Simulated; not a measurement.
# Li4Y4F16, a composed functional: a self-consistent calculation at fixed positions

Program: an electronic-structure code (development build), plane waves with its own PAW datasets. The cell is a slab in vacuum. It was generated, and needn't be a real material.

## Input

Lengths are in Å, energies in eV and positions fractional. Keys for the starting density, mixing and convergence are left out.

```yaml
crystal:
  lattice:
    - [5.041816, 0.0, 0.0]
    - [2.312419, 5.774217, 0.0]
    - [0.0, 0.0, 24.80125643]
  atoms:
    - { symbol: Li, position: [0.066053, 0.877155, 0.38659656] }
    - { symbol: Li, position: [0.875995, 0.23125, 0.56614328] }
    - { symbol: Li, position: [0.78526, 0.447606, 0.43242396] }
    - { symbol: Li, position: [0.588881, 0.806142, 0.60822356] }
    - { symbol: "Y", position: [0.456977, 0.043473, 0.47809442] }
    - { symbol: "Y", position: [0.284364, 0.393876, 0.65727543] }
    - { symbol: "Y", position: [0.344965, 0.299686, 0.34272457] }
    - { symbol: "Y", position: [0.167587, 0.612834, 0.52222773] }
    - { symbol: F, position: [0.743656, 0.965532, 0.34462216] }
    - { symbol: F, position: [0.56011, 0.291421, 0.52055542] }
    - { symbol: F, position: [0.911321, 0.514657, 0.36712285] }
    - { symbol: F, position: [0.729021, 0.843279, 0.5453194] }
    - { symbol: F, position: [0.247748, 0.078396, 0.401377] }
    - { symbol: F, position: [0.049965, 0.404853, 0.58209666] }
    - { symbol: F, position: [0.485095, 0.68973, 0.46606311] }
    - { symbol: F, position: [0.306245, 0.031523, 0.64576677] }
    - { symbol: F, position: [0.104137, 0.373032, 0.47845937] }
    - { symbol: F, position: [0.908135, 0.719388, 0.65510075] }
    - { symbol: F, position: [0.924642, 0.827784, 0.45406184] }
    - { symbol: F, position: [0.740662, 0.168921, 0.63338778] }
    - { symbol: F, position: [0.591863, 0.256766, 0.41694817] }
    - { symbol: F, position: [0.397808, 0.604308, 0.59396351] }
    - { symbol: F, position: [0.346865, 0.651041, 0.35334564] }
    - { symbol: F, position: [0.159103, 0.982232, 0.53204081] }
kpoints:
  mp_grid: { grid: [4, 3, 1], shift: [0.5, 0.5, 0.0] }
magnetization:
  spin_polarized: false
scf:
  occupations: { method: fermi_dirac, width: 0.0317 }
  lower_state_search: "off"
hamiltonian:
  pseudopotentials: { kind: paw }
  xc: { exchange: r2scan, correlation: pbe }
efield:
  axis: 3
  dipole_correction: true
basis:
  ecutwfc: 500
```

## Result

- Free energy: -29256.1121 eV per cell, -1219.0047 eV per atom (its zero depends on the PAW datasets)
- Energy extrapolated to zero smearing: -29256.1121 eV per cell
- Valence electrons: 168
- k-points at the start of the run: 6
- Spin: not polarised

Electrons near each atom are the smooth valence density's integral over a sphere (radii in Å: Li 1.40, Y 1.40, F 0.96). The spheres may overlap, only waves up to 11 Å⁻¹ are summed, and the values aren't ionic charges.

| Atom | Electrons |
|---|---|
| Li 1 | 4.32 |
| Li 2 | 4.59 |
| Li 3 | 4.06 |
| Li 4 | 4.29 |
| Y 5 | 9.18 |
| Y 6 | 8.79 |
| Y 7 | 8.85 |
| Y 8 | 9.26 |
| F 9 | 6.75 |
| F 10 | 6.85 |
| F 11 | 6.76 |
| F 12 | 6.84 |
| F 13 | 6.84 |
| F 14 | 6.84 |
| F 15 | 6.82 |
| F 16 | 6.75 |
| F 17 | 6.89 |
| F 18 | 6.75 |
| F 19 | 6.81 |
| F 20 | 6.74 |
| F 21 | 6.82 |
| F 22 | 6.83 |
| F 23 | 6.76 |
| F 24 | 6.83 |

Long-wave Fourier components of the smooth valence density, as the integral over the cell of the density times exp(-iG·r), in electrons:

| h k l | d, Å | Re | Im |
|---|---|---|---|
| 0 0 1 | 24.801 | -134 | -0.46 |
| 0 0 2 | 12.401 | 56.3 | 0.48 |
| 0 0 3 | 8.267 | 10.2 | 0.02 |
| 0 0 4 | 6.200 | -28.0 | -0.73 |
| 0 1 0 | 5.774 | -2.42 | -3.93 |
| 0 1 1 | 5.624 | 0.02 | -0.10 |
| 0 1 -1 | 5.624 | 2.01 | 3.62 |
| 0 1 2 | 5.235 | 3.92 | 6.56 |
| 0 1 -2 | 5.235 | 0.02 | -0.59 |
| 0 0 5 | 4.960 | 2.72 | 1.18 |
| 0 1 3 | 4.734 | -7.14 | -12.0 |
| 0 1 -3 | 4.734 | -1.11 | -1.36 |
| 1 0 0 | 4.680 | -5.87 | -16.1 |
| 1 0 1 | 4.599 | 6.10 | 16.9 |

This state isn't known to be the ground state.
